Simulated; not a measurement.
# Co2Hf2, a composed functional: a self-consistent calculation at fixed positions

Program: an electronic-structure code (development build), plane waves with its own PAW datasets. The cell is a known structure type with other elements put in, at an estimated volume. It was generated, and needn't be a real material.

## Input

Lengths are in Å, energies in eV and positions fractional. Keys for the starting density, mixing and convergence are left out.

```yaml
crystal:
  lattice:
    - [1.818718, 3.150108, 0.0]
    - [-1.818718, 3.150108, 0.0]
    - [0.0, 0.0, 4.819383]
  atoms:
    - { symbol: Co, position: [0.0, 0.0, 0.0] }
    - { symbol: Co, position: [0.0, 0.0, 0.5] }
    - { symbol: Hf, position: [0.33333, 0.33334, 0.25] }
    - { symbol: Hf, position: [0.66666, 0.66667, 0.75] }
kpoints:
  mp_grid: { grid: [6, 6, 4], shift: [0.0, 0.0, 0.5] }
magnetization:
  spin_polarized: false
scf:
  occupations: { method: fermi_dirac }
  lower_state_search: "off"
hamiltonian:
  pseudopotentials: { kind: paw }
  xc: { exchange: { rpbe: 0.48, pbe: 0.52 }, correlation: vwn5 }
basis:
  ecutwfc: 420
```

## Result

- Free energy: -41938.5020 eV per cell, -10484.6255 eV per atom (its zero depends on the PAW datasets)
- Energy extrapolated to zero smearing: -41938.4650 eV per cell
- Valence electrons: 86
- k-points at the start of the run: 14
- Spin: not polarised

Electrons near each atom are the smooth valence density's integral over a sphere (radii in Å: Co 1.39, Hf 1.40). The spheres may overlap, only waves up to 11 Å⁻¹ are summed, and the values aren't ionic charges.

| Atom | Electrons |
|---|---|
| Co 1 | 17.80 |
| Co 2 | 17.80 |
| Hf 3 | 24.63 |
| Hf 4 | 24.63 |

Long-wave Fourier components of the smooth valence density, as its integral over the cell times exp(-iG·r), in electrons:

| h k l | d, Å | Re | Im |
|---|---|---|---|
| 1 1 0 | 3.150 | 8.08 | 0.00 |
| 0 1 0 | 3.150 | 8.08 | 0.00 |
| 1 0 0 | 3.150 | 8.08 | 0.00 |
| 1 1 1 | 2.637 | 27.6 | 0.00 |
| 1 1 -1 | 2.637 | -27.6 | 0.00 |
| 0 1 1 | 2.637 | -27.6 | 0.00 |
| 0 1 -1 | 2.637 | 27.6 | 0.00 |
| 1 0 1 | 2.637 | -27.6 | 0.00 |
| 1 0 -1 | 2.637 | 27.6 | 0.00 |
| 0 0 2 | 2.410 | -7.30 | 0.00 |
| 1 1 2 | 1.914 | 30.0 | 0.00 |
| 1 1 -2 | 1.914 | 30.0 | 0.00 |
| 0 1 2 | 1.914 | 30.0 | 0.00 |
| 0 1 -2 | 1.914 | 30.0 | 0.00 |

This state isn't known to be the ground state.
